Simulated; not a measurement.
# ReO6Sr2Zn, PBEsol: a self-consistent calculation at fixed positions

Program: an electronic-structure code (development build), plane waves with its own PAW datasets. The cell is a slab in vacuum. It was generated, and needn't be a real material.

## Input

Lengths are in Å, energies in eV and positions fractional. Keys for the starting density, mixing and convergence are left out.

```yaml
crystal:
  lattice:
    - [5.666521, 0.0, 0.0]
    - [-0.002274, -5.487752, 0.0]
    - [0.0, 0.0, 19.94164888]
  atoms:
    - { symbol: Re, position: [0.878985, 0.895179, 0.54942357] }
    - { symbol: O, position: [0.390376, 0.379318, 0.44813671] }
    - { symbol: O, position: [0.888824, 0.86226, 0.45315508] }
    - { symbol: O, position: [0.664936, 0.62096, 0.54754479] }
    - { symbol: O, position: [0.158053, 0.686802, 0.54425317] }
    - { symbol: O, position: [0.09305, 0.164128, 0.54539603] }
    - { symbol: O, position: [0.586329, 0.085683, 0.54626956] }
    - { symbol: Sr, position: [0.392412, 0.868953, 0.4473097] }
    - { symbol: Sr, position: [0.876046, 0.37742, 0.45055349] }
    - { symbol: Zn, position: [0.369465, 0.38726, 0.5526903] }
kpoints:
  mp_grid: { grid: [3, 4, 1], shift: [0.5, 0.0, 0.0] }
magnetization:
  spin_polarized: false
scf:
  occupations: { method: fermi_dirac }
hamiltonian:
  pseudopotentials: { kind: paw }
  xc: pbesol
basis:
  ecutwfc: 420
efield:
  axis: 3
  dipole_correction: true
```

## Result

- Free energy: -24368.7690 eV per cell, -2436.8769 eV per atom (its zero depends on the PAW datasets)
- Energy extrapolated to zero smearing: -24368.6763 eV per cell
- Valence electrons: 83
- k-points at the start of the run: 7
- Spin: not polarised

Electrons near each atom are the smooth valence density's integral over a sphere (radii in Å: Re 1.40, O 0.95, Sr 1.40, Zn 1.40). The spheres may overlap, only waves up to 11 Å⁻¹ are summed, and the values aren't ionic charges.

| Atom | Electrons |
|---|---|
| Re 1 | 14.21 |
| O 2 | 5.51 |
| O 3 | 5.63 |
| O 4 | 5.63 |
| O 5 | 5.64 |
| O 6 | 5.66 |
| O 7 | 5.62 |
| Sr 8 | 8.01 |
| Sr 9 | 8.00 |
| Zn 10 | 11.53 |

Long-wave Fourier components of the smooth valence density, as its integral over the cell times exp(-iG·r), in electrons:

| h k l | d, Å | Re | Im |
|---|---|---|---|
| 0 0 1 | 19.942 | -78.1 | 5.44 |
| 0 0 2 | 9.971 | 64.6 | -10.3 |
| 0 0 3 | 6.647 | -45.0 | 14.2 |
| 1 0 0 | 5.667 | 0.92 | 1.04 |
| 0 1 0 | 5.488 | 2.05 | 2.44 |
| 1 0 1 | 5.451 | -1.18 | -0.31 |
| 1 0 -1 | 5.451 | -0.81 | -1.77 |
| 0 1 1 | 5.291 | -2.27 | -1.38 |
| 0 1 -1 | 5.291 | -1.71 | -3.30 |
| 0 0 4 | 4.985 | 22.9 | -16.6 |
| 1 0 2 | 4.926 | 1.45 | -0.21 |
| 1 0 -2 | 4.926 | 0.99 | 2.26 |
| 0 1 2 | 4.808 | 2.28 | 0.34 |
| 0 1 -2 | 4.808 | 1.36 | 3.79 |

This state isn't known to be the ground state.
